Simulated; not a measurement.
# Ti2Ge4, PBE0: a self-consistent calculation at fixed positions

Program: an electronic-structure code (development build), plane waves with its own PAW datasets. The cell is strained, with displaced atoms. It was generated, and needn't be a real material.

## Input

Lengths are in Å, energies in eV and positions fractional. Keys for the starting density, mixing and convergence are left out.

```yaml
crystal:
  lattice:
    - [-0.055373, 2.504741, 4.329751]
    - [-0.043989, -2.467306, 4.307841]
    - [4.272568, 2.475993, -0.040287]
  atoms:
    - { symbol: Ti, position: [0.016168, 0.005582, 0.010366], spin: 1.0 }
    - { symbol: Ti, position: [0.261707, 0.243232, 0.498689], spin: 1.0 }
    - { symbol: Ge, position: [0.680368, 0.302875, 0.640793], spin: 0.0 }
    - { symbol: Ge, position: [0.332397, 0.64289, 0.308032], spin: 0.0 }
    - { symbol: Ge, position: [0.569623, 0.917219, 0.853404], spin: 0.0 }
    - { symbol: Ge, position: [0.938082, 0.595243, 0.190031], spin: 0.0 }
kpoints:
  mp_grid: { grid: [3, 3, 3], shift: [0, 0, 0] }
magnetization:
  spin_polarized: true
scf:
  occupations: { method: fermi_dirac }
hamiltonian:
  pseudopotentials: { kind: paw }
  xc: pbe0
basis:
  ecutwfc: 420
```

## Result

The hybrid ran on the mesh above. Its free energy and density were then corrected to a 5×5×4 mesh, by adding the change that a PBE run showed between the two meshes.

- Free energy: -22183.7476 eV per cell, -3697.2913 eV per atom (its zero depends on the PAW datasets)
- Valence electrons: 80
- k-points at the start of the run: 14
- Spin: collinear
- Total spin moment of the cell: about 0.1 μB

Electrons near each atom are the smooth valence density's integral over a sphere (radii in Å: Ti 1.40, Ge 1.40). The spheres may overlap, only waves up to 11 Å⁻¹ are summed, and the values aren't ionic charges. The spin moments are the program's own, from other spheres that don't overlap.

| Atom | Electrons | Spin moment, μB |
|---|---|---|
| Ti 1 | 11.06 | 0.03 |
| Ti 2 | 11.00 | 0.02 |
| Ge 3 | 13.16 | 0.00 |
| Ge 4 | 13.23 | 0.00 |
| Ge 5 | 13.17 | 0.00 |
| Ge 6 | 13.26 | 0.00 |

Long-wave Fourier components of the smooth valence density, as its integral over the cell times exp(-iG·r), in electrons:

| h k l | d, Å | Re | Im |
|---|---|---|---|
| 1 1 0 | 4.318 | 0.00 | 3.41 |
| 0 0 1 | 4.277 | -0.22 | -4.04 |
| 1 0 0 | 3.884 | -1.85 | -0.38 |
| 0 1 -1 | 3.849 | -1.91 | -1.59 |
| 1 0 1 | 3.836 | -4.66 | -7.20 |
| 0 1 0 | 3.825 | -0.93 | 0.86 |
| 1 1 -1 | 3.075 | -7.46 | -1.42 |
| 1 1 1 | 3.004 | -1.32 | -2.95 |
| 1 -1 1 | 2.486 | 0.12 | 1.07 |
| 2 1 0 | 2.415 | -1.37 | -0.63 |
| 1 0 -1 | 2.398 | 20.9 | 18.9 |
| 1 2 -1 | 2.395 | -2.63 | -1.82 |
| 2 1 1 | 2.386 | -1.42 | 1.73 |
| 0 1 -2 | 2.384 | 26.3 | -24.0 |

This state isn't known to be the ground state.
